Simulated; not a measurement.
# Tl2Tb2, PBE: a self-consistent calculation at fixed positions

Program: an electronic-structure code (development build), plane waves with its own PAW datasets. The cell is strained, with displaced atoms. It was generated, and needn't be a real material.

## Input

Lengths are in Å, energies in eV and positions fractional. Keys for the starting density, mixing and convergence are left out.

```yaml
crystal:
  lattice:
    - [7.496443, -0.056096, 0.004407]
    - [-0.028048, 3.627432, 0.054653]
    - [0.002204, 0.054653, 3.739507]
  atoms:
    - { symbol: Tl, position: [0.275664, 0.577451, 0.462623] }
    - { symbol: Tl, position: [0.726048, 0.483079, 0.464194] }
    - { symbol: Tb, position: [0.99218, 0.0538, 0.936057] }
    - { symbol: Tb, position: [0.469534, 0.011818, 0.925722] }
kpoints:
  mp_grid: { grid: [3, 5, 5], shift: [0.0, 0.5, 0.0] }
magnetization:
  spin_polarized: true
scf:
  occupations: { method: fermi_dirac }
hamiltonian:
  pseudopotentials: { kind: paw }
  xc: pbe
basis:
  ecutwfc: 420
```

## Result

- Free energy: -42776.5742 eV per cell, -10694.1436 eV per atom (its zero depends on the PAW datasets)
- Energy extrapolated to zero smearing: -42776.3681 eV per cell
- Valence electrons: 64
- k-points at the start of the run: 38
- Spin: collinear
- Total spin moment of the cell: about -0.1 μB

Electrons near each atom are the smooth valence density's integral over a sphere (radii in Å: Tl 1.40, Tb 1.40). The spheres may overlap, only waves up to 11 Å⁻¹ are summed, and the values aren't ionic charges. The spin moments are the program's own, from other spheres that don't overlap.

| Atom | Electrons | Spin moment, μB |
|---|---|---|
| Tl 1 | 11.56 | 0.00 |
| Tl 2 | 11.45 | 0.00 |
| Tb 3 | 16.76 | -5.88 |
| Tb 4 | 16.92 | 5.83 |

Long-wave Fourier components of the smooth valence density, as its integral over the cell times exp(-iG·r), in electrons:

| h k l | d, Å | Re | Im |
|---|---|---|---|
| 1 0 0 | 7.496 | -3.33 | -2.41 |
| 2 0 0 | 3.748 | 9.51 | 6.54 |
| 0 0 1 | 3.738 | 7.68 | 7.40 |
| 0 1 0 | 3.626 | 9.87 | -2.32 |
| 1 0 1 | 3.347 | 3.61 | -1.72 |
| 1 0 -1 | 3.343 | 2.08 | -1.48 |
| 1 -1 0 | 3.284 | -2.64 | 1.02 |
| 1 1 0 | 3.245 | 6.01 | -6.21 |
| 2 0 1 | 2.649 | 27.0 | 15.2 |
| 2 0 -1 | 2.645 | 31.1 | -6.64 |
| 0 1 1 | 2.642 | 31.2 | 5.06 |
| 2 -1 0 | 2.626 | 30.1 | 11.0 |
| 2 1 0 | 2.586 | 28.8 | -1.20 |
| 0 1 -1 | 2.565 | 25.9 | -16.4 |

This state isn't known to be the ground state. An open f shell has many self-consistent states, and a run often ends in a higher one.
